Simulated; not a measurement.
# CuO6TeBa2, a composed functional: a self-consistent calculation at fixed positions

Program: an electronic-structure code (development build), plane waves with its own PAW datasets. The cell is a slab in vacuum. It was generated, and needn't be a real material.

## Input

Lengths are in Å, energies in eV and positions fractional. Keys for the starting density, mixing and convergence are left out.

```yaml
crystal:
  lattice:
    - [5.708865, 0.0, 0.0]
    - [2.702453, -5.300743, 0.0]
    - [0.0, 0.0, 20.44793308]
  atoms:
    - { symbol: Cu, position: [0.750735, 0.649125, 0.58431006] }
    - { symbol: O, position: [0.217604, 0.194547, 0.4169654] }
    - { symbol: O, position: [0.058392, 0.506812, 0.53448923] }
    - { symbol: O, position: [0.543973, 0.502989, 0.5281293] }
    - { symbol: O, position: [0.689916, 0.184419, 0.41568994] }
    - { symbol: Te, position: [0.389161, 0.372445, 0.47754001] }
    - { symbol: O, position: [0.260486, 0.629589, 0.42576442] }
    - { symbol: O, position: [0.535326, 0.048919, 0.52721426] }
    - { symbol: Ba, position: [0.713679, 0.715324, 0.42242691] }
    - { symbol: Ba, position: [0.054474, 0.008399, 0.5322345] }
kpoints:
  mp_grid: { grid: [4, 4, 1], shift: [0.0, 0.5, 0.0] }
magnetization:
  spin_polarized: true
scf:
  occupations: { method: gaussian, width: 0.0277 }
hamiltonian:
  pseudopotentials: { kind: paw }
  xc: { exchange: slater, correlation: pbe }
efield:
  axis: 3
  dipole_correction: true
  amplitude: -0.008
basis:
  ecutwfc: 420
```

## Result

- Free energy: -28003.6523 eV per cell, -2800.3652 eV per atom (its zero depends on the PAW datasets)
- Energy extrapolated to zero smearing: -28003.6510 eV per cell
- Valence electrons: 91
- k-points at the start of the run: 8
- Spin: collinear
- Total spin moment of the cell: about 1.0 μB

Electrons near each atom are the smooth valence density's integral over a sphere (radii in Å: Cu 1.40, O 0.95, Te 1.40, Ba 1.40). The spheres may overlap, only waves up to 11 Å⁻¹ are summed, and the values aren't ionic charges. The spin moments are the program's own, from other spheres that don't overlap.

| Atom | Electrons | Spin moment, μB |
|---|---|---|
| Cu 1 | 18.48 | 0.10 |
| O 2 | 5.39 | 0.46 |
| O 3 | 5.60 | 0.04 |
| O 4 | 5.78 | 0.02 |
| O 5 | 5.48 | 0.30 |
| Te 6 | 15.75 | 0.00 |
| O 7 | 5.78 | 0.01 |
| O 8 | 5.56 | 0.02 |
| Ba 9 | 7.32 | 0.00 |
| Ba 10 | 7.30 | 0.00 |

Long-wave Fourier components of the smooth valence density, as its integral over the cell times exp(-iG·r), in electrons:

| h k l | d, Å | Re | Im |
|---|---|---|---|
| 0 0 1 | 20.448 | -83.3 | -0.70 |
| 0 0 2 | 10.224 | 62.6 | 0.54 |
| 0 0 3 | 6.816 | -35.2 | 0.82 |
| 0 1 0 | 5.301 | -19.4 | 3.02 |
| 0 1 1 | 5.131 | 9.42 | -5.10 |
| 0 1 -1 | 5.131 | 26.1 | 2.08 |
| 0 0 4 | 5.112 | 8.77 | -3.03 |
| 1 0 0 | 5.086 | -11.8 | 7.95 |
| 1 1 0 | 4.966 | -13.8 | 5.33 |
| 1 0 1 | 4.936 | 2.34 | -2.56 |
| 1 0 -1 | 4.936 | 20.4 | -8.74 |
| 1 1 1 | 4.825 | 18.9 | -12.1 |
| 1 1 -1 | 4.825 | 4.22 | -0.37 |
| 0 1 2 | 4.706 | 0.85 | 3.34 |

This state isn't known to be the ground state.
